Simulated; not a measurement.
# CuSmO2, B3LYP: a self-consistent calculation at fixed positions

Program: an electronic-structure code (development build), plane waves with its own PAW datasets. The cell matches entry 9008172 of the Crystallography Open Database, at 1.028 times its volume per atom.

## Input

Lengths are in Å, energies in eV and positions fractional. Keys for the starting density, mixing and convergence are left out.

```yaml
crystal:
  lattice:
    - [1.84661075, 1.06614021, 5.74500786]
    - [-1.84661075, 1.06614021, 5.74500786]
    - [0.0, -2.13228042, 5.74500786]
  atoms:
    - { symbol: Cu, position: [0.0, 0.0, 0.0], spin: 1.0 }
    - { symbol: Sm, position: [0.5, 0.5, 0.5], spin: 5.0 }
    - { symbol: O, position: [0.108, 0.108, 0.108], spin: 0.0 }
    - { symbol: O, position: [0.892, 0.892, 0.892], spin: 0.0 }
kpoints:
  mp_grid: { grid: [6, 6, 6], shift: [0, 0, 0] }
magnetization:
  spin_polarized: true
scf:
  occupations: { method: fermi_dirac }
hamiltonian:
  pseudopotentials: { kind: paw }
  xc: b3lyp
basis:
  ecutwfc: 420
```

## Result

- Free energy: -16034.0410 eV per cell, -4008.5103 eV per atom (its zero depends on the PAW datasets)
- Energy extrapolated to zero smearing: -16034.0410 eV per cell
- Valence electrons: 47
- k-points at the start of the run: 32
- Spin: collinear
- Total spin moment of the cell: about 5.0 μB

Electrons near each atom are the smooth valence density's integral over a sphere (radii in Å: Cu 1.40, Sm 1.40, O 0.95). The spheres may overlap, only waves up to 11 Å⁻¹ are summed, and the values aren't ionic charges. The spin moments are the program's own, from other spheres that don't overlap.

| Atom | Electrons | Spin moment, μB |
|---|---|---|
| Cu 1 | 18.87 | -0.01 |
| Sm 2 | 13.60 | 4.91 |
| O 3 | 5.75 | -0.03 |
| O 4 | 5.75 | -0.03 |

Long-wave Fourier components of the smooth valence density, as its integral over the cell times exp(-iG·r), in electrons:

| h k l | d, Å | Re | Im |
|---|---|---|---|
| 1 1 1 | 5.745 | -0.60 | 0.00 |
| 0 1 0 | 3.145 | 13.2 | 0.00 |
| 1 0 0 | 3.145 | 13.2 | 0.00 |
| 0 0 1 | 3.145 | 13.2 | 0.00 |
| 0 1 1 | 2.999 | 25.1 | 0.00 |
| 1 0 1 | 2.999 | 25.1 | 0.00 |
| 1 1 0 | 2.999 | 25.1 | 0.00 |
| 2 2 2 | 2.873 | 17.4 | 0.00 |
| 1 1 2 | 2.568 | 13.4 | 0.00 |
| 1 2 1 | 2.568 | 13.4 | 0.00 |
| 2 1 1 | 2.568 | 13.4 | 0.00 |
| 1 2 2 | 2.345 | -0.93 | 0.00 |
| 2 1 2 | 2.345 | -0.96 | 0.00 |
| 2 2 1 | 2.345 | -0.96 | 0.00 |

This state isn't known to be the ground state. A hybrid can settle in a wrong state on a partly filled d or f shell, so these values are doubtful.
